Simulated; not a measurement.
# Fe4Ge4O12, PBE +U: a self-consistent calculation at fixed positions

Program: an electronic-structure code (development build), plane waves with its own PAW datasets. The cell is a known structure type with other elements put in, at an estimated volume. It was generated, and needn't be a real material.

## Input

Lengths are in Å, energies in eV and positions fractional. Keys for the starting density, mixing and convergence are left out.

```yaml
crystal:
  lattice:
    - [0.0, 8.2471257, 0.0]
    - [-4.76148144, 5.4980805, 4.41768958]
    - [0.0, 5.4980805, 4.41768958]
  atoms:
    - { symbol: Fe, position: [0.282, 0.0, 0.077], spin: 4.0 }
    - { symbol: Fe, position: [0.782, 0.5, 0.577], spin: -4.0 }
    - { symbol: Fe, position: [0.218, 0.5, 0.423], spin: 4.0 }
    - { symbol: Fe, position: [0.718, 0.0, 0.923], spin: -4.0 }
    - { symbol: Ge, position: [0.19274, 0.5, 0.96089] }
    - { symbol: Ge, position: [0.69274, 0.0, 0.46089] }
    - { symbol: Ge, position: [0.30726, 0.0, 0.53911] }
    - { symbol: Ge, position: [0.80726, 0.5, 0.03911] }
    - { symbol: O, position: [0.02645, 0.19665, 0.53415] }
    - { symbol: O, position: [0.52645, 0.69665, 0.03415] }
    - { symbol: O, position: [0.15765, 0.67215, 0.05865] }
    - { symbol: O, position: [0.65765, 0.17215, 0.55865] }
    - { symbol: O, position: [0.3543, 0.1312, 0.5996] }
    - { symbol: O, position: [0.8543, 0.6312, 0.0996] }
    - { symbol: O, position: [0.47355, 0.30335, 0.96585] }
    - { symbol: O, position: [0.97355, 0.80335, 0.46585] }
    - { symbol: O, position: [0.34235, 0.82785, 0.44135] }
    - { symbol: O, position: [0.84235, 0.32785, 0.94135] }
    - { symbol: O, position: [0.1457, 0.3688, 0.9004] }
    - { symbol: O, position: [0.6457, 0.8688, 0.4004] }
kpoints:
  mp_grid: { grid: [4, 4, 6], shift: [0.0, 0.5, 0.5] }
magnetization:
  spin_polarized: true
scf:
  occupations: { method: fermi_dirac }
hamiltonian:
  pseudopotentials: { kind: paw }
  xc: pbe
  hubbard:
    projectors: all-electron-ortho-atomic
    sites:
      - { species: Fe, l: d, u_eff: 4.65 }
      - { species: O, l: p, u_eff: 5.95 }
basis:
  ecutwfc: 420
```

## Result

- Free energy: -41874.2282 eV per cell, -2093.7114 eV per atom (its zero depends on the PAW datasets)
- Energy extrapolated to zero smearing: -41874.2282 eV per cell
- Valence electrons: 192
- k-points at the start of the run: 48
- Spin: collinear
- Total spin moment of the cell: about 0.0 μB

Electrons near each atom are the smooth valence density's integral over a sphere (radii in Å: Fe 1.40, Ge 1.40, O 0.95). The spheres may overlap, only waves up to 11 Å⁻¹ are summed, and the values aren't ionic charges. The spin moments are the program's own, from other spheres that don't overlap.

| Atom | Electrons | Spin moment, μB |
|---|---|---|
| Fe 1 | 16.06 | 3.36 |
| Fe 2 | 16.06 | -3.36 |
| Fe 3 | 16.06 | 3.36 |
| Fe 4 | 16.06 | -3.36 |
| Ge 5 | 15.37 | 0.00 |
| Ge 6 | 15.37 | 0.00 |
| Ge 7 | 15.37 | 0.00 |
| Ge 8 | 15.37 | 0.00 |
| O 9 | 6.00 | -0.05 |
| O 10 | 6.00 | 0.05 |
| O 11 | 6.00 | 0.00 |
| O 12 | 6.00 | 0.00 |
| O 13 | 6.00 | 0.05 |
| O 14 | 6.00 | -0.05 |
| O 15 | 6.00 | -0.05 |
| O 16 | 6.00 | 0.05 |
| O 17 | 6.00 | 0.00 |
| O 18 | 6.00 | 0.00 |
| O 19 | 6.00 | 0.05 |
| O 20 | 6.00 | -0.05 |

Long-wave Fourier components of the smooth valence density, as the integral over the cell of the density times exp(-iG·r), in electrons:

| h k l | d, Å | Re | Im |
|---|---|---|---|
| 0 1 1 | 4.418 | -4.10 | 0.00 |
| 2 1 1 | 3.937 | -2.87 | 0.00 |
| 1 0 1 | 3.937 | -2.94 | 0.00 |
| 1 2 1 | 3.937 | -2.89 | 0.00 |
| 1 1 0 | 3.501 | -31.0 | 0.00 |
| 1 -1 0 | 3.501 | -30.9 | 0.00 |
| 2 2 2 | 3.501 | -31.0 | 0.00 |
| 2 0 0 | 2.583 | -59.6 | 0.00 |
| 1 1 2 | 2.583 | -59.9 | 0.00 |
| 1 3 2 | 2.583 | -59.4 | 0.00 |
| 0 2 0 | 2.381 | 50.5 | 0.00 |
| 3 1 2 | 2.381 | 50.3 | 0.00 |
| 3 3 2 | 2.381 | 50.3 | 0.00 |
| 1 0 -1 | 2.230 | 12.0 | 0.00 |

This state isn't known to be the ground state.
